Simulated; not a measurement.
# La2Ni2O2As2, PBE: a self-consistent calculation at fixed positions

Program: an electronic-structure code (development build), plane waves with its own PAW datasets. The cell is a known structure type with other elements put in, then strained and with its atoms displaced. It was generated, and needn't be a real material.

## Input

Lengths are in Å, energies in eV and positions fractional. Keys for the starting density, mixing and convergence are left out.

```yaml
crystal:
  lattice:
    - [4.130081, -0.014499, -0.010791]
    - [-0.014499, 4.128655, -0.010575]
    - [-0.021603, -0.02117, 8.166175]
  atoms:
    - { symbol: La, position: [0.241483, 0.249214, 0.160367] }
    - { symbol: La, position: [0.740936, 0.741544, 0.838321] }
    - { symbol: Ni, position: [0.68862, 0.274446, 0.508262] }
    - { symbol: Ni, position: [0.167606, 0.705678, 0.513089] }
    - { symbol: O, position: [0.715784, 0.242469, 0.988111] }
    - { symbol: O, position: [0.269664, 0.73862, 0.000467] }
    - { symbol: As, position: [0.232408, 0.261268, 0.626231] }
    - { symbol: As, position: [0.747805, 0.684615, 0.377661] }
kpoints:
  mp_grid: { grid: [4, 4, 3], shift: [0.0, 0.0, 0.0] }
magnetization:
  spin_polarized: false
scf:
  occupations: { method: fermi_dirac }
  lower_state_search: "off"
hamiltonian:
  pseudopotentials: { kind: paw }
  xc: pbe
basis:
  ecutwfc: 420
```

## Result

- Free energy: -35034.7788 eV per cell, -4379.3473 eV per atom (its zero depends on the PAW datasets)
- Energy extrapolated to zero smearing: -35034.7191 eV per cell
- Valence electrons: 100
- k-points at the start of the run: 26
- Spin: not polarised

Electrons near each atom are the smooth valence density's integral over a sphere (radii in Å: La 1.40, Ni 1.38, O 0.95, As 1.40). The spheres may overlap, only waves up to 11 Å⁻¹ are summed, and the values aren't ionic charges.

| Atom | Electrons |
|---|---|
| La 1 | 8.19 |
| La 2 | 8.25 |
| Ni 3 | 18.33 |
| Ni 4 | 18.33 |
| O 5 | 5.65 |
| O 6 | 5.65 |
| As 7 | 14.67 |
| As 8 | 14.78 |

Long-wave Fourier components of the smooth valence density, as its integral over the cell times exp(-iG·r), in electrons:

| h k l | d, Å | Re | Im |
|---|---|---|---|
| 0 0 1 | 8.166 | -32.8 | 3.03 |
| 1 0 0 | 4.130 | 1.17 | 0.91 |
| 0 1 0 | 4.128 | -12.7 | -1.37 |
| 0 0 2 | 4.083 | 35.7 | -3.36 |
| 1 0 -1 | 3.693 | -10.9 | -2.02 |
| 0 1 -1 | 3.692 | 3.87 | -1.01 |
| 1 0 1 | 3.678 | 2.44 | -0.48 |
| 0 1 1 | 3.677 | 16.0 | 2.73 |
| 1 -1 0 | 2.930 | -6.85 | -11.9 |
| 1 0 -2 | 2.911 | 27.8 | 3.48 |
| 0 1 -2 | 2.911 | 18.4 | 2.54 |
| 1 1 0 | 2.910 | 4.76 | 8.57 |
| 1 0 2 | 2.896 | -27.7 | -1.15 |
| 0 1 2 | 2.896 | -30.0 | -2.60 |

This state isn't known to be the ground state.
